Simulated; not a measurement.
# Er2S4Rb2, PBE: a self-consistent calculation at fixed positions

Program: an electronic-structure code (development build), plane waves with its own PAW datasets. The cell is a known structure type with other elements put in, at an estimated volume. It was generated, and needn't be a real material.

## Input

Lengths are in Å, energies in eV and positions fractional. Keys for the starting density, mixing and convergence are left out.

```yaml
crystal:
  lattice:
    - [0.0, 4.73974566, 7.62357521]
    - [-2.05237413, 3.55481177, 0.0]
    - [4.10474826, 2.36987788, -7.62357521]
  atoms:
    - { symbol: Er, position: [0.0, 0.0, 0.5], spin: 3.0 }
    - { symbol: Er, position: [0.5, 0.0, 0.0], spin: -3.0 }
    - { symbol: S, position: [0.464, 0.536, 0.768] }
    - { symbol: S, position: [0.964, 0.536, 0.268] }
    - { symbol: S, position: [0.036, 0.464, 0.732] }
    - { symbol: S, position: [0.536, 0.464, 0.232] }
    - { symbol: Rb, position: [0.0, 0.0, 0.0] }
    - { symbol: Rb, position: [0.5, 0.0, 0.5] }
kpoints:
  mp_grid: { grid: [3, 5, 3], shift: [0.0, 0.5, 0.0] }
magnetization:
  spin_polarized: true
scf:
  occupations: { method: fermi_dirac, width: 0.1329 }
hamiltonian:
  pseudopotentials: { kind: paw }
  xc: pbe
basis:
  ecutwfc: 420
```

## Result

- Free energy: -34331.4064 eV per cell, -4291.4258 eV per atom (its zero depends on the PAW datasets)
- Energy extrapolated to zero smearing: -34331.2874 eV per cell
- Valence electrons: 86
- k-points at the start of the run: 23
- Spin: collinear
- Total spin moment of the cell: about 0.0 μB

Electrons near each atom are the smooth valence density's integral over a sphere (radii in Å: Er 1.40, S 1.32, Rb 1.40). The spheres may overlap, only waves up to 11 Å⁻¹ are summed, and the values aren't ionic charges. The spin moments are the program's own, from other spheres that don't overlap.

| Atom | Electrons | Spin moment, μB |
|---|---|---|
| Er 1 | 19.78 | 2.76 |
| Er 2 | 19.78 | -2.76 |
| S 3 | 5.34 | -0.01 |
| S 4 | 5.34 | 0.01 |
| S 5 | 5.34 | 0.01 |
| S 6 | 5.34 | -0.01 |
| Rb 7 | 7.48 | 0.00 |
| Rb 8 | 7.48 | 0.00 |

Long-wave Fourier components of the smooth valence density, as its integral over the cell times exp(-iG·r), in electrons:

| h k l | d, Å | Re | Im |
|---|---|---|---|
| 1 0 -1 | 7.624 | -32.1 | 0.00 |
| 2 0 -2 | 3.812 | 31.8 | 0.00 |
| 1 0 1 | 3.513 | -19.9 | 0.00 |
| 1 1 1 | 3.513 | -19.9 | 0.00 |
| 1 1 -1 | 3.513 | -19.9 | 0.00 |
| 0 0 2 | 3.395 | 27.9 | 0.00 |
| 0 1 0 | 3.395 | 27.9 | 0.00 |
| 2 1 0 | 3.395 | 27.9 | 0.00 |
| 2 0 0 | 3.019 | 47.2 | 0.00 |
| 0 1 2 | 3.019 | 47.2 | 0.00 |
| 2 1 -2 | 3.019 | 47.2 | 0.00 |
| 1 0 -3 | 2.807 | -14.9 | 0.00 |
| 1 -1 -1 | 2.807 | -14.9 | 0.00 |
| 3 1 -1 | 2.807 | -14.9 | 0.00 |

This state isn't known to be the ground state. An open f shell has many self-consistent states, and a run often ends in a higher one.
